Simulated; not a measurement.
# Cs2Br6Cd2Cl, PBE: a self-consistent calculation at fixed positions

Program: an electronic-structure code (development build), plane waves with its own PAW datasets. The cell is a crystal's, with a point defect. It was generated, and needn't be a real material.

## Input

Lengths are in Å, energies in eV and positions fractional. Keys for the starting density, mixing and convergence are left out.

```yaml
crystal:
  lattice:
    - [8.00285, 0.048866, 0.050384]
    - [-3.959106, 6.94841, -0.041095]
    - [0.043109, -0.015712, 7.031133]
  atoms:
    - { symbol: Cs, position: [0.655121, 0.319308, 0.214224] }
    - { symbol: Cs, position: [0.337758, 0.672901, 0.736493] }
    - { symbol: Br, position: [0.151383, 0.820423, 0.267263] }
    - { symbol: Br, position: [0.326644, 0.170544, 0.74732] }
    - { symbol: Br, position: [0.178695, 0.337392, 0.231729] }
    - { symbol: Br, position: [0.833214, 0.1563, 0.754704] }
    - { symbol: Br, position: [0.67394, 0.843135, 0.229936] }
    - { symbol: Br, position: [0.805314, 0.633094, 0.761931] }
    - { symbol: Cd, position: [0.998263, 0.009612, 0.998682] }
    - { symbol: Cd, position: [0.98873, 0.994194, 0.497504] }
    - { symbol: Cl, position: [0.976045, 0.278772, 0.981462] }
kpoints:
  mp_grid: { grid: [3, 3, 3], shift: [0.0, 0.5, 0.0] }
magnetization:
  spin_polarized: false
scf:
  occupations: { method: fermi_dirac }
  lower_state_search: "off"
hamiltonian:
  pseudopotentials: { kind: paw }
  xc: pbe
basis:
  ecutwfc: 420
```

## Result

- Free energy: -45635.1542 eV per cell, -4148.6504 eV per atom (its zero depends on the PAW datasets)
- Energy extrapolated to zero smearing: -45635.0846 eV per cell
- Valence electrons: 107
- k-points at the start of the run: 14
- Spin: not polarised

Electrons near each atom are the smooth valence density's integral over a sphere (radii in Å: Cs 1.40, Br 1.40, Cd 1.40, Cl 1.28). The spheres may overlap, only waves up to 11 Å⁻¹ are summed, and the values aren't ionic charges.

| Atom | Electrons |
|---|---|
| Cs 1 | 6.68 |
| Cs 2 | 6.67 |
| Br 3 | 6.04 |
| Br 4 | 6.03 |
| Br 5 | 6.20 |
| Br 6 | 6.58 |
| Br 7 | 6.05 |
| Br 8 | 6.02 |
| Cd 9 | 18.74 |
| Cd 10 | 18.58 |
| Cl 11 | 6.83 |

Long-wave Fourier components of the smooth valence density, as its integral over the cell times exp(-iG·r), in electrons:

| h k l | d, Å | Re | Im |
|---|---|---|---|
| 0 0 1 | 7.031 | 8.31 | 0.72 |
| 1 0 0 | 6.977 | 40.4 | 2.73 |
| 0 1 0 | 6.972 | 34.0 | -6.84 |
| 1 -1 0 | 6.904 | 34.1 | 7.54 |
| 1 0 1 | 4.974 | 5.13 | 2.02 |
| 0 1 -1 | 4.962 | -1.71 | -7.50 |
| 1 -1 1 | 4.958 | -2.83 | 5.53 |
| 0 1 1 | 4.939 | -1.79 | -9.76 |
| 1 0 -1 | 4.931 | 4.06 | 2.65 |
| 1 -1 -1 | 4.894 | 0.34 | 5.45 |
| 1 1 0 | 4.041 | 31.9 | -3.12 |
| 2 -1 0 | 4.001 | 29.7 | 6.78 |
| 1 -2 0 | 3.998 | 27.9 | 2.27 |
| 0 0 2 | 3.515 | 4.20 | -1.04 |

This state isn't known to be the ground state.
